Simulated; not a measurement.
# O2Bi2Co2, LDA: a self-consistent calculation at fixed positions

Program: an electronic-structure code (development build), plane waves with its own PAW datasets. The cell is a known structure type with other elements put in, at an estimated volume. It was generated, and needn't be a real material.

## Input

Lengths are in Å, energies in eV and positions fractional. Keys for the starting density, mixing and convergence are left out.

```yaml
crystal:
  lattice:
    - [-4.64342436, 0.0, 0.0]
    - [0.0, 0.0, 5.38567805]
    - [0.0, 4.6735522, 2.69283852]
  atoms:
    - { symbol: O, position: [0.75, 0.1337, 0.7342] }
    - { symbol: O, position: [0.25, 0.8679, 0.2658] }
    - { symbol: Bi, position: [0.75, 0.6725, 0.655] }
    - { symbol: Bi, position: [0.25, 0.3275, 0.345] }
    - { symbol: Co, position: [0.0, 0.0062, 0.0], spin: 3, spin_axis: [0.0, 0.86646, 0.49924] }
    - { symbol: Co, position: [0.5, 0.0062, 0.0], spin: -3, spin_axis: [0.0, 0.86646, 0.49924] }
kpoints:
  mp_grid: { grid: [4, 4, 4], shift: [0.0, 0.0, 0.0] }
magnetization:
  noncollinear: true
  spin_orbit: false
scf:
  occupations: { method: fermi_dirac }
hamiltonian:
  pseudopotentials: { kind: paw }
  xc: lda
basis:
  ecutwfc: 420
```

## Result

- Free energy: -35402.5296 eV per cell, -5900.4216 eV per atom (its zero depends on the PAW datasets)
- Energy extrapolated to zero smearing: -35402.4147 eV per cell
- Valence electrons: 76
- k-points at the start of the run: 64 (the crystal's symmetry wasn't imposed)
- Spin: spinor wavefunctions
- Total spin moment of the cell: about (0.0, 2.1, 1.2) μB

Electrons near each atom are the smooth valence density's integral over a sphere (radii in Å: O 0.95, Bi 1.40, Co 1.39). The spheres may overlap, only waves up to 11 Å⁻¹ are summed, and the values aren't ionic charges. The spin moments are the program's own, under a smooth weight round each atom that overlaps its neighbours', so an atom can show some of a neighbour's spin and they needn't add up to the total.

| Atom | Electrons | Spin moment (x, y, z), μB |
|---|---|---|
| O 1 | 5.78 | 0.00, 0.27, 0.16 |
| O 2 | 5.78 | 0.00, 0.27, 0.16 |
| Bi 3 | 12.57 | 0.00, 0.00, 0.00 |
| Bi 4 | 12.57 | 0.00, 0.00, 0.00 |
| Co 5 | 17.95 | 0.00, 0.95, 0.55 |
| Co 6 | 17.95 | 0.00, 0.96, 0.55 |

Long-wave Fourier components of the smooth valence density, as its integral over the cell times exp(-iG·r), in electrons:

| h k l | d, Å | Re | Im |
|---|---|---|---|
| 0 0 1 | 4.674 | 16.1 | 0.00 |
| 0 1 0 | 4.667 | 26.3 | -1.19 |
| 0 1 1 | 4.667 | 26.3 | -1.19 |
| 1 0 1 | 3.294 | -23.2 | 0.00 |
| 1 0 -1 | 3.294 | 23.2 | 0.00 |
| 1 1 0 | 3.292 | -8.29 | -0.03 |
| 1 -1 0 | 3.292 | 8.29 | -0.03 |
| 1 1 1 | 3.292 | 8.29 | 0.03 |
| 1 -1 -1 | 3.292 | -8.29 | 0.03 |
| 0 1 -1 | 2.697 | 30.8 | -0.90 |
| 0 1 2 | 2.697 | 30.8 | -0.90 |
| 0 2 1 | 2.693 | 45.7 | -1.92 |
| 0 0 2 | 2.337 | 10.4 | 0.00 |
| 0 2 0 | 2.333 | 14.3 | -1.67 |

This state isn't known to be the ground state.
